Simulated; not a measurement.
# N8, HSE06: a self-consistent calculation at fixed positions

Program: an electronic-structure code (development build), plane waves with its own PAW datasets. The cell is strained, with displaced atoms. It was generated, and needn't be a real material.

## Input

Lengths are in Å, energies in eV and positions fractional. Keys for the starting density, mixing and convergence are left out.

```yaml
crystal:
  lattice:
    - [5.73786922, 0.10764016, 0.01681322]
    - [0.10764016, 5.77392336, 0.07658915]
    - [0.01681322, 0.07658915, 5.76297959]
  atoms:
    - { symbol: "N", position: [0.04886448, 0.04916335, 0.05352346] }
    - { symbol: "N", position: [0.4461844, 0.94476594, 0.54919597] }
    - { symbol: "N", position: [0.55628871, 0.45461534, 0.94882845] }
    - { symbol: "N", position: [0.94651257, 0.55181151, 0.45394918] }
    - { symbol: "N", position: [0.94545089, 0.94708036, 0.95100396] }
    - { symbol: "N", position: [0.55792223, 0.06293039, 0.44190917] }
    - { symbol: "N", position: [0.44780401, 0.55248562, 0.05762401] }
    - { symbol: "N", position: [0.05319146, 0.44952458, 0.55710985] }
kpoints:
  mp_grid: { grid: [2, 2, 2], shift: [0, 0, 0] }
magnetization:
  spin_polarized: false
scf:
  occupations: { method: fermi_dirac }
hamiltonian:
  pseudopotentials: { kind: paw }
  xc: hse06
basis:
  ecutwfc: 420
```

## Result

The hybrid ran on the mesh above. Its free energy and density were then corrected to a 3×3×3 mesh, by adding the change that a PBE run showed between the two meshes.

- Free energy: -3069.9088 eV per cell, -383.7386 eV per atom (its zero depends on the PAW datasets)
- Valence electrons: 40
- k-points at the start of the run: 8
- Spin: not polarised

Electrons near each atom are the smooth valence density's integral over a sphere (radii in Å: N 1.02). The spheres may overlap, only waves up to 11 Å⁻¹ are summed, and the values aren't ionic charges.

| Atom | Electrons |
|---|---|
| N 1 | 5.74 |
| N 2 | 5.44 |
| N 3 | 5.76 |
| N 4 | 5.87 |
| N 5 | 5.74 |
| N 6 | 5.44 |
| N 7 | 5.76 |
| N 8 | 5.87 |

Long-wave Fourier components of the smooth valence density, as its integral over the cell times exp(-iG·r), in electrons:

| h k l | d, Å | Re | Im |
|---|---|---|---|
| 0 1 0 | 5.769 | -0.22 | 0.12 |
| 0 0 1 | 5.761 | 0.00 | -0.23 |
| 1 0 0 | 5.735 | 0.12 | 0.37 |
| 1 1 0 | 4.145 | 0.38 | 0.15 |
| 0 1 1 | 4.132 | 0.10 | -0.09 |
| 1 0 1 | 4.075 | 0.03 | 0.61 |
| 1 0 -1 | 4.054 | -0.05 | -0.32 |
| 0 1 -1 | 4.024 | 0.33 | 0.71 |
| 1 -1 0 | 3.994 | 0.09 | -0.01 |
| 1 1 1 | 3.402 | 23.9 | -0.63 |
| 1 1 -1 | 3.329 | 23.2 | 0.20 |
| 1 -1 -1 | 3.305 | 23.5 | 0.40 |
| 1 -1 1 | 3.260 | 23.3 | 0.02 |
| 0 2 0 | 2.885 | 19.6 | -0.37 |

This state isn't known to be the ground state.
